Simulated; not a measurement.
# Ba2Au2Sb2, PBE: a self-consistent calculation at fixed positions

Program: an electronic-structure code (development build), plane waves with its own PAW datasets. The cell is a known structure type with other elements put in, then strained and with its atoms displaced. It was generated, and needn't be a real material.

## Input

Lengths are in Å, energies in eV and positions fractional. Keys for the starting density, mixing and convergence are left out.

```yaml
crystal:
  lattice:
    - [4.496545, 0.110279, -0.115422]
    - [-2.152768, 4.098521, 0.039608]
    - [-0.213107, -0.038595, 8.871849]
  atoms:
    - { symbol: Ba, position: [0.020984, 0.007185, 0.995327] }
    - { symbol: Ba, position: [0.006628, 0.031751, 0.494918] }
    - { symbol: Au, position: [0.346081, 0.6797, 0.258108] }
    - { symbol: Au, position: [0.66166, 0.334422, 0.73944] }
    - { symbol: Sb, position: [0.35754, 0.694846, 0.760831] }
    - { symbol: Sb, position: [0.67978, 0.318726, 0.259086] }
kpoints:
  mp_grid: { grid: [5, 4, 2], shift: [0.5, 0.0, 0.0] }
magnetization:
  spin_polarized: false
scf:
  occupations: { method: fermi_dirac, width: 0.0516 }
  lower_state_search: "off"
hamiltonian:
  pseudopotentials: { kind: paw }
  xc: pbe
basis:
  ecutwfc: 420
```

## Result

- Free energy: -51171.3395 eV per cell, -8528.5566 eV per atom (its zero depends on the PAW datasets)
- Energy extrapolated to zero smearing: -51171.3368 eV per cell
- Valence electrons: 88
- k-points at the start of the run: 22
- Spin: not polarised

Electrons near each atom are the smooth valence density's integral over a sphere (radii in Å: Ba 1.40, Au 1.40, Sb 1.40). The spheres may overlap, only waves up to 11 Å⁻¹ are summed, and the values aren't ionic charges.

| Atom | Electrons |
|---|---|
| Ba 1 | 7.41 |
| Ba 2 | 7.44 |
| Au 3 | 17.97 |
| Au 4 | 17.98 |
| Sb 5 | 13.33 |
| Sb 6 | 13.33 |

Long-wave Fourier components of the smooth valence density, as the integral over the cell of the density times exp(-iG·r), in electrons:

| h k l | d, Å | Re | Im |
|---|---|---|---|
| 0 0 1 | 8.863 | -1.96 | -0.04 |
| 0 0 2 | 4.432 | -41.1 | 3.14 |
| 0 1 0 | 4.150 | -11.4 | -0.36 |
| 1 0 0 | 4.029 | -16.8 | 0.83 |
| 1 -1 0 | 3.873 | -16.2 | 1.01 |
| 0 1 -1 | 3.768 | -4.09 | 2.39 |
| 0 1 1 | 3.748 | 5.79 | 1.88 |
| 1 0 -1 | 3.735 | 5.98 | -0.23 |
| 1 0 1 | 3.603 | -4.67 | -3.17 |
| 1 -1 -1 | 3.601 | -6.20 | -1.57 |
| 1 -1 1 | 3.498 | 7.69 | 1.84 |
| 1 0 -2 | 3.054 | 26.9 | -1.37 |
| 0 1 -2 | 3.040 | 27.3 | -1.49 |
| 0 1 2 | 3.019 | 21.8 | -1.76 |

This state isn't known to be the ground state.
